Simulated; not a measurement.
# Os2As4, a composed functional: a self-consistent calculation at fixed positions

Program: an electronic-structure code (development build), plane waves with its own PAW datasets. The cell is a known structure type with other elements put in, at an estimated volume. It was generated, and needn't be a real material.

## Input

Lengths are in Å, energies in eV and positions fractional. Keys for the starting density, mixing and convergence are left out.

```yaml
crystal:
  lattice:
    - [5.362709, 0.0, 0.0]
    - [0.0, 6.195335, 0.0]
    - [0.0, 0.0, 3.063124]
  atoms:
    - { symbol: Os, position: [0.0, 0.0, 0.0] }
    - { symbol: Os, position: [0.5, 0.5, 0.5] }
    - { symbol: As, position: [0.1614, 0.3725, 0.0] }
    - { symbol: As, position: [0.8386, 0.6275, 0.0] }
    - { symbol: As, position: [0.6614, 0.1275, 0.5] }
    - { symbol: As, position: [0.3386, 0.8725, 0.5] }
kpoints:
  mp_grid: { grid: [2, 2, 4], shift: [0, 0, 0] }
magnetization:
  spin_polarized: false
scf:
  occupations: { method: fermi_dirac }
hamiltonian:
  pseudopotentials: { kind: paw }
  xc: { exchange: pbesol, correlation: pbesol, exx: { coeff: 0.299 } }
basis:
  ecutwfc: 420
```

## Result

The hybrid ran on the mesh above. Its free energy and density were then corrected to a 4×3×6 mesh, by adding the change that a PBEsol run showed between the two meshes.

- Free energy: -41906.3915 eV per cell, -6984.3986 eV per atom (its zero depends on the PAW datasets)
- Valence electrons: 92
- k-points at the start of the run: 12
- Spin: not polarised

Electrons near each atom are the smooth valence density's integral over a sphere (radii in Å: Os 1.40, As 1.40). The spheres may overlap, only waves up to 11 Å⁻¹ are summed, and the values aren't ionic charges.

| Atom | Electrons |
|---|---|
| Os 1 | 15.09 |
| Os 2 | 15.09 |
| As 3 | 14.39 |
| As 4 | 14.39 |
| As 5 | 14.39 |
| As 6 | 14.39 |

Long-wave Fourier components of the smooth valence density, as its integral over the cell times exp(-iG·r), in electrons:

| h k l | d, Å | Re | Im |
|---|---|---|---|
| 1 1 0 | 4.055 | 5.92 | 0.00 |
| 1 -1 0 | 4.055 | 5.92 | 0.00 |
| 0 2 0 | 3.098 | 17.3 | 0.00 |
| 0 1 1 | 2.746 | -9.70 | 0.00 |
| 0 1 -1 | 2.746 | -9.70 | 0.00 |
| 1 2 0 | 2.682 | 31.2 | 0.00 |
| 1 -2 0 | 2.682 | -31.2 | 0.00 |
| 2 0 0 | 2.681 | -0.49 | 0.00 |
| 1 0 1 | 2.660 | 35.5 | 0.00 |
| 1 0 -1 | 2.660 | 35.5 | 0.00 |
| 2 1 0 | 2.461 | -22.3 | 0.00 |
| 2 -1 0 | 2.461 | 22.3 | 0.00 |
| 1 1 1 | 2.444 | -21.0 | 0.00 |
| 1 1 -1 | 2.444 | -21.0 | 0.00 |

This state isn't known to be the ground state.
